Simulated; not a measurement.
# Cr2F6Rb2, r2SCAN +U: a self-consistent calculation at fixed positions

Program: an electronic-structure code (development build), plane waves with its own PAW datasets. The cell is a known structure type with other elements put in, at an estimated volume. It was generated, and needn't be a real material.

## Input

Lengths are in Å, energies in eV and positions fractional. Keys for the starting density, mixing and convergence are left out.

```yaml
crystal:
  lattice:
    - [4.31386389, 0.0, 0.0]
    - [0.0, 4.31386389, 0.0]
    - [0.0, 0.0, 8.62772778]
  symmetry: { detect: false, time_reversal: true }
  atoms:
    - { symbol: Cr, position: [0.0, 0.0, 0.0], spin: 4.0 }
    - { symbol: Cr, position: [0.0, 0.0, 0.5], spin: 4.0 }
    - { symbol: F, position: [0.5, 0.0, 0.0] }
    - { symbol: F, position: [0.5, 0.0, 0.5] }
    - { symbol: F, position: [0.0, 0.5, 0.0] }
    - { symbol: F, position: [0.0, 0.5, 0.5] }
    - { symbol: F, position: [0.0, 0.0, 0.25] }
    - { symbol: F, position: [0.0, 0.0, 0.75] }
    - { symbol: Rb, position: [0.5, 0.5, 0.25] }
    - { symbol: Rb, position: [0.5, 0.5, 0.75] }
kpoints:
  mp_grid: { grid: [4, 4, 2], shift: [0.5, 0.5, 0.0] }
magnetization:
  spin_polarized: true
scf:
  occupations: { method: fermi_dirac, width: 0.0147 }
hamiltonian:
  pseudopotentials: { kind: paw }
  xc: r2scan
  hubbard:
    projectors: all-electron-ortho-atomic
    sites: [{ species: Cr, l: d, u_eff: 4.79 }]
basis:
  ecutwfc: 500
```

## Result

- Free energy: -18188.4828 eV per cell, -1818.8483 eV per atom (its zero depends on the PAW datasets)
- Energy extrapolated to zero smearing: -18188.4828 eV per cell
- Valence electrons: 88
- k-points at the start of the run: 16
- Spin: collinear
- Total spin moment of the cell: about 8.0 μB

Electrons near each atom are the smooth valence density's integral over a sphere (radii in Å: Cr 1.40, F 0.96, Rb 1.40). The spheres may overlap, only waves up to 11 Å⁻¹ are summed, and the values aren't ionic charges. The spin moments are the program's own, from other spheres that don't overlap.

| Atom | Electrons | Spin moment, μB |
|---|---|---|
| Cr 1 | 12.90 | 3.33 |
| Cr 2 | 12.92 | 3.34 |
| F 3 | 6.74 | 0.00 |
| F 4 | 6.75 | 0.03 |
| F 5 | 6.74 | 0.02 |
| F 6 | 6.75 | 0.03 |
| F 7 | 6.74 | 0.01 |
| F 8 | 6.74 | 0.01 |
| Rb 9 | 7.46 | 0.00 |
| Rb 10 | 7.46 | 0.00 |

Long-wave Fourier components of the smooth valence density, as the integral over the cell of the density times exp(-iG·r), in electrons:

| h k l | d, Å | Re | Im |
|---|---|---|---|
| 0 0 1 | 8.628 | -0.06 | 0.00 |
| 0 0 2 | 4.314 | 23.0 | 0.00 |
| 0 1 0 | 4.314 | 22.9 | 0.00 |
| 1 0 0 | 4.314 | 23.0 | 0.00 |
| 0 1 1 | 3.858 | -0.05 | 0.00 |
| 0 1 -1 | 3.858 | -0.05 | 0.00 |
| 1 0 1 | 3.858 | 0.04 | 0.00 |
| 1 0 -1 | 3.858 | 0.04 | 0.00 |
| 0 1 2 | 3.050 | 16.1 | 0.00 |
| 0 1 -2 | 3.050 | 16.1 | 0.00 |
| 1 0 2 | 3.050 | 16.2 | 0.00 |
| 1 0 -2 | 3.050 | 16.2 | 0.00 |
| 1 1 0 | 3.050 | 16.1 | 0.00 |
| 1 -1 0 | 3.050 | 16.1 | 0.00 |

This state isn't known to be the ground state.
